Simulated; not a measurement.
# Na6O6Pt3, PBE: a self-consistent calculation at fixed positions

Program: an electronic-structure code (development build), plane waves with its own PAW datasets. The cell is a slab in vacuum. It was generated, and needn't be a real material.

## Input

Lengths are in Å, energies in eV and positions fractional. Keys for the starting density, mixing and convergence are left out.

```yaml
crystal:
  lattice:
    - [3.081012, 0.0, 0.0]
    - [-1.544575, 5.247371, 0.0]
    - [0.0, 0.0, 27.76921218]
  atoms:
    - { symbol: Na, position: [0.808237, 0.65129, 0.40007446] }
    - { symbol: Na, position: [0.01228, 0.042161, 0.54604998] }
    - { symbol: Na, position: [0.210129, 0.409993, 0.69390561] }
    - { symbol: Na, position: [0.331015, 0.696934, 0.30609439] }
    - { symbol: Na, position: [0.552101, 0.069063, 0.45269824] }
    - { symbol: Na, position: [0.729913, 0.451645, 0.59943206] }
    - { symbol: O, position: [0.705252, 0.420843, 0.33044971] }
    - { symbol: O, position: [0.89749, 0.78911, 0.47927424] }
    - { symbol: O, position: [0.082144, 0.164971, 0.62828784] }
    - { symbol: O, position: [0.48972, 0.96404, 0.37390088] }
    - { symbol: O, position: [0.667564, 0.3307, 0.52119422] }
    - { symbol: O, position: [0.839137, 0.697658, 0.66533619] }
    - { symbol: Pt, position: [0.114619, 0.188328, 0.35381666] }
    - { symbol: Pt, position: [0.278656, 0.561546, 0.4995086] }
    - { symbol: Pt, position: [0.463724, 0.941281, 0.64749907] }
kpoints:
  mp_grid: { grid: [6, 4, 1], shift: [0.0, 0.0, 0.0] }
magnetization:
  spin_polarized: false
scf:
  occupations: { method: cold, width: 0.286 }
  lower_state_search: "off"
hamiltonian:
  pseudopotentials: { kind: paw }
  xc: pbe
efield:
  axis: 3
  dipole_correction: true
basis:
  ecutwfc: 420
```

## Result

- Free energy: -49892.1459 eV per cell, -3326.1431 eV per atom (its zero depends on the PAW datasets)
- Energy extrapolated to zero smearing: -49892.1895 eV per cell
- Valence electrons: 144
- k-points at the start of the run: 14
- Spin: not polarised

Electrons near each atom are the smooth valence density's integral over a sphere (radii in Å: Na 1.40, O 0.95, Pt 1.40). The spheres may overlap, only waves up to 11 Å⁻¹ are summed, and the values aren't ionic charges.

| Atom | Electrons |
|---|---|
| Na 1 | 8.49 |
| Na 2 | 8.52 |
| Na 3 | 8.43 |
| Na 4 | 8.44 |
| Na 5 | 8.55 |
| Na 6 | 8.55 |
| O 7 | 5.67 |
| O 8 | 5.71 |
| O 9 | 5.72 |
| O 10 | 5.71 |
| O 11 | 5.70 |
| O 12 | 5.66 |
| Pt 13 | 17.27 |
| Pt 14 | 17.30 |
| Pt 15 | 17.28 |

Long-wave Fourier components of the smooth valence density, as its integral over the cell times exp(-iG·r), in electrons:

| h k l | d, Å | Re | Im |
|---|---|---|---|
| 0 0 1 | 27.769 | -104 | -0.06 |
| 0 0 2 | 13.885 | 20.0 | 0.13 |
| 0 0 3 | 9.256 | 33.5 | -0.32 |
| 0 0 4 | 6.942 | -23.0 | 0.65 |
| 0 0 5 | 5.554 | -21.1 | -0.79 |
| 0 1 0 | 5.247 | -0.52 | -1.38 |
| 0 1 1 | 5.156 | -1.23 | 2.55 |
| 0 1 -1 | 5.156 | 0.76 | -0.91 |
| 0 1 2 | 4.909 | -0.28 | -0.02 |
| 0 1 -2 | 4.909 | -2.96 | 3.21 |
| 0 0 6 | 4.628 | 47.2 | 0.31 |
| 0 1 3 | 4.565 | 13.4 | -7.56 |
| 0 1 -3 | 4.565 | 7.70 | -4.51 |
| 0 1 4 | 4.186 | -33.3 | 15.8 |

This state isn't known to be the ground state.
